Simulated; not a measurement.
# La4Sb4, PBEsol: a self-consistent calculation at fixed positions

Program: an electronic-structure code (development build), plane waves with its own PAW datasets. The cell is disordered. It was generated, and needn't be a real material.

## Input

Lengths are in Å, energies in eV and positions fractional. Keys for the starting density, mixing and convergence are left out.

```yaml
crystal:
  lattice:
    - [6.416635, -0.924313, -0.212177]
    - [-0.133321, 7.196078, 0.789592]
    - [0.885449, -0.114516, 6.111847]
  atoms:
    - { symbol: La, position: [0.917392, 0.205921, 0.378041] }
    - { symbol: La, position: [0.6987, 0.685641, 0.239825] }
    - { symbol: La, position: [0.578764, 0.328009, 0.843701] }
    - { symbol: La, position: [0.205843, 0.63134, 0.029572] }
    - { symbol: Sb, position: [0.110052, 0.063227, 0.925379] }
    - { symbol: Sb, position: [0.542836, 0.891546, 0.654755] }
    - { symbol: Sb, position: [0.411519, 0.155963, 0.351863] }
    - { symbol: Sb, position: [0.260784, 0.519546, 0.541569] }
kpoints:
  mp_grid: { grid: [3, 3, 3], shift: [0.0, 0.5, 0.0] }
magnetization:
  spin_polarized: false
scf:
  occupations: { method: fermi_dirac }
  lower_state_search: "off"
hamiltonian:
  pseudopotentials: { kind: paw }
  xc: pbesol
basis:
  ecutwfc: 420
```

## Result

- Free energy: -50280.8530 eV per cell, -6285.1066 eV per atom (its zero depends on the PAW datasets)
- Energy extrapolated to zero smearing: -50280.7244 eV per cell
- Valence electrons: 104
- k-points at the start of the run: 14
- Spin: not polarised

Electrons near each atom are the smooth valence density's integral over a sphere (radii in Å: La 1.40, Sb 1.40). The spheres may overlap, only waves up to 11 Å⁻¹ are summed, and the values aren't ionic charges.

| Atom | Electrons |
|---|---|
| La 1 | 8.24 |
| La 2 | 8.21 |
| La 3 | 8.19 |
| La 4 | 8.26 |
| Sb 5 | 13.07 |
| Sb 6 | 13.14 |
| Sb 7 | 13.12 |
| Sb 8 | 13.19 |

Long-wave Fourier components of the smooth valence density, as its integral over the cell times exp(-iG·r), in electrons:

| h k l | d, Å | Re | Im |
|---|---|---|---|
| 0 1 0 | 7.102 | 5.75 | -7.96 |
| 1 0 0 | 6.346 | -15.0 | -16.8 |
| 0 0 1 | 6.102 | -8.66 | 0.87 |
| 1 -1 0 | 5.206 | 2.53 | 9.06 |
| 0 1 1 | 4.895 | -0.66 | 7.03 |
| 1 0 1 | 4.712 | 19.2 | -4.99 |
| 0 1 -1 | 4.401 | 8.86 | -1.06 |
| 1 1 0 | 4.368 | -4.67 | 1.60 |
| 1 0 -1 | 4.141 | 11.3 | 4.31 |
| 1 -1 1 | 4.014 | 1.34 | -21.0 |
| 1 -1 -1 | 3.909 | 18.3 | -12.2 |
| 1 1 1 | 3.844 | 16.3 | -2.53 |
| 0 2 0 | 3.551 | 4.01 | -16.5 |
| 1 -2 0 | 3.359 | 21.6 | -4.79 |

This state isn't known to be the ground state.
